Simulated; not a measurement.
# Fe4Rb4S8, a composed functional: a self-consistent calculation at fixed positions

Program: an electronic-structure code (development build), plane waves with its own PAW datasets. The cell is a slab in vacuum. It was generated, and needn't be a real material.

## Input

Lengths are in Å, energies in eV and positions fractional. Keys for the starting density, mixing and convergence are left out.

```yaml
crystal:
  lattice:
    - [7.038607, 0.0, 0.0]
    - [-2.906139, -5.936998, 0.0]
    - [0.0, 0.0, 26.94474307]
  atoms:
    - { symbol: Fe, position: [0.24001, 0.260939, 0.47179338] }
    - { symbol: Fe, position: [0.600811, 0.577473, 0.68453958] }
    - { symbol: Fe, position: [0.131448, 0.12674, 0.37653645] }
    - { symbol: Fe, position: [0.348499, 0.305215, 0.58594657] }
    - { symbol: Rb, position: [0.861524, 0.590751, 0.47885295] }
    - { symbol: Rb, position: [0.133686, 0.825777, 0.67859862] }
    - { symbol: Rb, position: [0.43785, 0.792614, 0.38862318] }
    - { symbol: Rb, position: [0.739806, 0.033939, 0.59725274] }
    - { symbol: S, position: [0.102343, 0.331531, 0.31546042] }
    - { symbol: S, position: [0.371683, 0.585486, 0.51642915] }
    - { symbol: S, position: [0.901009, 0.103163, 0.44743897] }
    - { symbol: S, position: [0.197711, 0.376649, 0.63966775] }
    - { symbol: S, position: [0.981265, 0.766861, 0.35396523] }
    - { symbol: S, position: [0.281414, 0.009687, 0.55567751] }
    - { symbol: S, position: [0.44872, 0.233605, 0.42957084] }
    - { symbol: S, position: [0.77338, 0.53818, 0.62323325] }
kpoints:
  mp_grid: { grid: [3, 3, 1], shift: [0.5, 0.0, 0.0] }
magnetization:
  spin_polarized: false
scf:
  occupations: { method: fermi_dirac, width: 0.0296 }
  lower_state_search: "off"
hamiltonian:
  pseudopotentials: { kind: paw }
  xc: { exchange: r2scan, correlation: pbe }
efield:
  axis: 3
  dipole_correction: true
  amplitude: 0.061
basis:
  ecutwfc: 500
```

## Result

- Free energy: -38297.3652 eV per cell, -2393.5853 eV per atom (its zero depends on the PAW datasets)
- Energy extrapolated to zero smearing: -38297.3253 eV per cell
- Valence electrons: 148
- k-points at the start of the run: 5
- Spin: not polarised

Electrons near each atom are the smooth valence density's integral over a sphere (radii in Å: Fe 1.40, Rb 1.40, S 1.32). The spheres may overlap, only waves up to 11 Å⁻¹ are summed, and the values aren't ionic charges.

| Atom | Electrons |
|---|---|
| Fe 1 | 16.07 |
| Fe 2 | 15.27 |
| Fe 3 | 15.58 |
| Fe 4 | 16.16 |
| Rb 5 | 7.47 |
| Rb 6 | 7.50 |
| Rb 7 | 7.47 |
| Rb 8 | 7.47 |
| S 9 | 5.10 |
| S 10 | 5.20 |
| S 11 | 5.28 |
| S 12 | 5.50 |
| S 13 | 5.15 |
| S 14 | 5.46 |
| S 15 | 5.59 |
| S 16 | 5.35 |

Long-wave Fourier components of the smooth valence density, as its integral over the cell times exp(-iG·r), in electrons:

| h k l | d, Å | Re | Im |
|---|---|---|---|
| 0 0 1 | 26.945 | -110 | 11.6 |
| 0 0 2 | 13.472 | 31.0 | -6.95 |
| 0 0 3 | 8.982 | 25.7 | -9.47 |
| 0 0 4 | 6.736 | -29.9 | 18.2 |
| 1 0 0 | 6.322 | -0.59 | -33.3 |
| 1 0 1 | 6.155 | -10.7 | 8.69 |
| 1 0 -1 | 6.155 | 13.3 | 49.2 |
| 0 1 0 | 5.937 | -7.85 | -23.6 |
| 0 1 1 | 5.798 | -7.74 | 5.80 |
| 0 1 -1 | 5.798 | 12.5 | 44.2 |
| 1 -1 0 | 5.777 | 54.5 | -6.38 |
| 1 0 2 | 5.723 | 9.60 | 5.08 |
| 1 0 -2 | 5.723 | -15.5 | -40.8 |
| 1 -1 1 | 5.649 | -30.5 | 10.5 |

This state isn't known to be the ground state.
